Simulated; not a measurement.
# Sb4Cu2La2, PBE: a self-consistent calculation at fixed positions

Program: an electronic-structure code (development build), plane waves with its own PAW datasets. The cell is a known structure type with other elements put in, then strained and with its atoms displaced. It was generated, and needn't be a real material.

## Input

Lengths are in Å, energies in eV and positions fractional. Keys for the starting density, mixing and convergence are left out.

```yaml
crystal:
  lattice:
    - [4.436534, -0.024168, -0.077598]
    - [-0.024168, 4.355224, 0.076422]
    - [-0.183182, 0.180405, 10.373846]
  atoms:
    - { symbol: Sb, position: [0.238391, 0.25745, 0.66149] }
    - { symbol: Sb, position: [0.740564, 0.807915, 0.326774] }
    - { symbol: Cu, position: [0.798454, 0.246499, 0.998453] }
    - { symbol: Cu, position: [0.242083, 0.735786, 0.998818] }
    - { symbol: La, position: [0.237153, 0.247653, 0.243388] }
    - { symbol: La, position: [0.757617, 0.739254, 0.750768] }
    - { symbol: Sb, position: [0.761785, 0.253835, 0.500301] }
    - { symbol: Sb, position: [0.248206, 0.776701, 0.495368] }
kpoints:
  mp_grid: { grid: [4, 4, 2], shift: [0.0, 0.5, 0.5] }
magnetization:
  spin_polarized: false
scf:
  occupations: { method: fermi_dirac }
  lower_state_search: "off"
hamiltonian:
  pseudopotentials: { kind: paw }
  xc: pbe
basis:
  ecutwfc: 420
```

## Result

- Free energy: -51684.8771 eV per cell, -6460.6096 eV per atom (its zero depends on the PAW datasets)
- Energy extrapolated to zero smearing: -51684.7713 eV per cell
- Valence electrons: 120
- k-points at the start of the run: 16
- Spin: not polarised

Electrons near each atom are the smooth valence density's integral over a sphere (radii in Å: Sb 1.40, Cu 1.40, La 1.40). The spheres may overlap, only waves up to 11 Å⁻¹ are summed, and the values aren't ionic charges.

| Atom | Electrons |
|---|---|
| Sb 1 | 13.41 |
| Sb 2 | 13.38 |
| Cu 3 | 18.09 |
| Cu 4 | 18.08 |
| La 5 | 8.29 |
| La 6 | 8.26 |
| Sb 7 | 13.42 |
| Sb 8 | 13.40 |

Long-wave Fourier components of the smooth valence density, as its integral over the cell times exp(-iG·r), in electrons:

| h k l | d, Å | Re | Im |
|---|---|---|---|
| 0 0 1 | 10.364 | -4.93 | -0.59 |
| 0 0 2 | 5.182 | 31.5 | -0.22 |
| 1 0 0 | 4.434 | 7.83 | -0.75 |
| 0 1 0 | 4.353 | 3.71 | -0.97 |
| 1 0 -1 | 4.129 | -1.84 | -1.36 |
| 0 1 1 | 4.064 | 2.47 | -3.60 |
| 1 0 1 | 4.026 | 11.3 | 0.87 |
| 0 1 -1 | 3.965 | -10.9 | 5.30 |
| 0 0 3 | 3.455 | 30.4 | 2.17 |
| 1 0 -2 | 3.429 | 22.2 | -0.93 |
| 0 1 2 | 3.392 | -18.3 | 2.28 |
| 1 0 2 | 3.313 | -10.6 | -2.94 |
| 0 1 -2 | 3.278 | 15.4 | -4.32 |
| 1 -1 0 | 3.122 | -21.1 | 8.81 |

This state isn't known to be the ground state.
